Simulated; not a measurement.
# AuO2Cr, B3LYP: a self-consistent calculation at fixed positions

Program: an electronic-structure code (development build), plane waves with its own PAW datasets. The cell is a known structure type with other elements put in, then strained and with its atoms displaced. It was generated, and needn't be a real material.

## Input

Lengths are in Å, energies in eV and positions fractional. Keys for the starting density, mixing and convergence are left out.

```yaml
crystal:
  lattice:
    - [3.154662, 0.011083, -0.02196]
    - [-1.567733, 2.681041, 0.046134]
    - [-0.048496, -1.713237, 5.839474]
  atoms:
    - { symbol: Au, position: [0.011399, 0.980691, 0.989934] }
    - { symbol: O, position: [0.053443, 0.215539, 0.313272] }
    - { symbol: O, position: [0.899256, 0.828691, 0.679404] }
    - { symbol: Cr, position: [0.467921, 0.970719, 0.508958], spin: 3.0 }
kpoints:
  mp_grid: { grid: [7, 7, 3], shift: [0, 0, 0] }
magnetization:
  spin_polarized: true
scf:
  occupations: { method: fermi_dirac }
hamiltonian:
  pseudopotentials: { kind: paw }
  xc: b3lyp
basis:
  ecutwfc: 420
```

## Result

- Free energy: -17685.5205 eV per cell, -4421.3801 eV per atom (its zero depends on the PAW datasets)
- Energy extrapolated to zero smearing: -17685.5205 eV per cell
- Valence electrons: 45
- k-points at the start of the run: 74
- Spin: collinear
- Total spin moment of the cell: about 3.0 μB

Electrons near each atom are the smooth valence density's integral over a sphere (radii in Å: Au 1.40, O 0.95, Cr 1.40). The spheres may overlap, only waves up to 11 Å⁻¹ are summed, and the values aren't ionic charges. The spin moments are the program's own, from other spheres that don't overlap.

| Atom | Electrons | Spin moment, μB |
|---|---|---|
| Au 1 | 18.44 | 0.00 |
| O 2 | 5.77 | -0.02 |
| O 3 | 5.90 | 0.00 |
| Cr 4 | 13.46 | 2.50 |

Long-wave Fourier components of the smooth valence density, as its integral over the cell times exp(-iG·r), in electrons:

| h k l | d, Å | Re | Im |
|---|---|---|---|
| 0 0 1 | 5.861 | -0.21 | 1.60 |
| 0 0 2 | 2.930 | 14.8 | 0.21 |
| 1 0 0 | 2.697 | 9.30 | -1.38 |
| 1 -1 0 | 2.690 | 7.59 | -0.41 |
| 0 1 -1 | 2.645 | 7.77 | -2.39 |
| 1 0 -1 | 2.605 | 18.6 | 0.83 |
| 0 1 0 | 2.588 | 20.9 | 2.37 |
| 1 -1 1 | 2.572 | 20.5 | -0.85 |
| 1 -1 -1 | 2.334 | 9.84 | -3.48 |
| 1 0 1 | 2.320 | 10.8 | 0.08 |
| 0 1 -2 | 2.265 | 9.24 | 3.38 |
| 0 1 1 | 2.162 | -5.92 | 1.36 |
| 1 0 -2 | 2.155 | -5.18 | -4.44 |
| 1 -1 2 | 2.121 | -5.39 | -1.99 |

This state isn't known to be the ground state. A hybrid can settle in a wrong state on a partly filled d or f shell, so these values are doubtful.
